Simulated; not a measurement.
# K2Se4Nb2, a composed functional: a self-consistent calculation at fixed positions

Program: an electronic-structure code (development build), plane waves with its own PAW datasets. The cell is a slab in vacuum. It was generated, and needn't be a real material.

## Input

Lengths are in Å, energies in eV and positions fractional. Keys for the starting density, mixing and convergence are left out.

```yaml
crystal:
  lattice:
    - [3.333677, 0.0, 0.0]
    - [1.750195, -17.462726, 0.0]
    - [0.0, 0.0, 15.156009]
  atoms:
    - { symbol: K, position: [0.566082, 0.97653, 0.169255] }
    - { symbol: K, position: [0.78481, 0.500575, 0.065018] }
    - { symbol: Se, position: [0.937713, 0.136116, 0.145453] }
    - { symbol: Se, position: [0.275268, 0.619145, 0.17152] }
    - { symbol: Se, position: [0.927922, 0.306909, 0.179074] }
    - { symbol: Se, position: [0.582583, 0.848157, 0.022274] }
    - { symbol: Nb, position: [0.958736, 0.235485, 0.025888] }
    - { symbol: Nb, position: [0.737494, 0.73585, 0.135797] }
kpoints:
  mp_grid: { grid: [5, 1, 1], shift: [0.0, 0.0, 0.0] }
magnetization:
  spin_polarized: false
scf:
  occupations: { method: fermi_dirac, width: 0.01 }
  lower_state_search: "off"
hamiltonian:
  pseudopotentials: { kind: paw }
  xc: { exchange: { rpw86: 0.28, rpbe: 0.72 }, correlation: pbesol }
basis:
  ecutwfc: 420
```

## Result

- Free energy: -34205.7955 eV per cell, -4275.7244 eV per atom (its zero depends on the PAW datasets)
- Energy extrapolated to zero smearing: -34205.7906 eV per cell
- Valence electrons: 108
- k-points at the start of the run: 3
- Spin: not polarised

Electrons near each atom are the smooth valence density's integral over a sphere (radii in Å: K 1.40, Se 1.40, Nb 1.40). The spheres may overlap, only waves up to 11 Å⁻¹ are summed, and the values aren't ionic charges.

| Atom | Electrons |
|---|---|
| K 1 | 7.84 |
| K 2 | 7.84 |
| Se 3 | 14.93 |
| Se 4 | 15.03 |
| Se 5 | 14.77 |
| Se 6 | 14.83 |
| Nb 7 | 11.03 |
| Nb 8 | 11.00 |

Long-wave Fourier components of the smooth valence density, as its integral over the cell times exp(-iG·r), in electrons:

| h k l | d, Å | Re | Im |
|---|---|---|---|
| 0 1 0 | 17.463 | 2.36 | -1.75 |
| 0 0 1 | 15.156 | 72.3 | -65.3 |
| 0 1 1 | 11.446 | 1.20 | 3.27 |
| 0 1 -1 | 11.446 | 7.38 | -1.72 |
| 0 2 0 | 8.731 | -25.2 | -7.87 |
| 0 0 2 | 7.578 | 3.44 | -70.4 |
| 0 2 1 | 7.566 | -32.4 | 12.1 |
| 0 2 -1 | 7.566 | -4.23 | -12.5 |
| 0 1 2 | 6.952 | 5.52 | 6.04 |
| 0 1 -2 | 6.952 | 8.40 | 3.78 |
| 0 3 0 | 5.821 | -4.98 | 17.3 |
| 0 2 2 | 5.723 | -20.2 | 28.7 |
| 0 2 -2 | 5.723 | 10.3 | 2.86 |
| 0 3 1 | 5.434 | -8.31 | 0.17 |

This state isn't known to be the ground state.
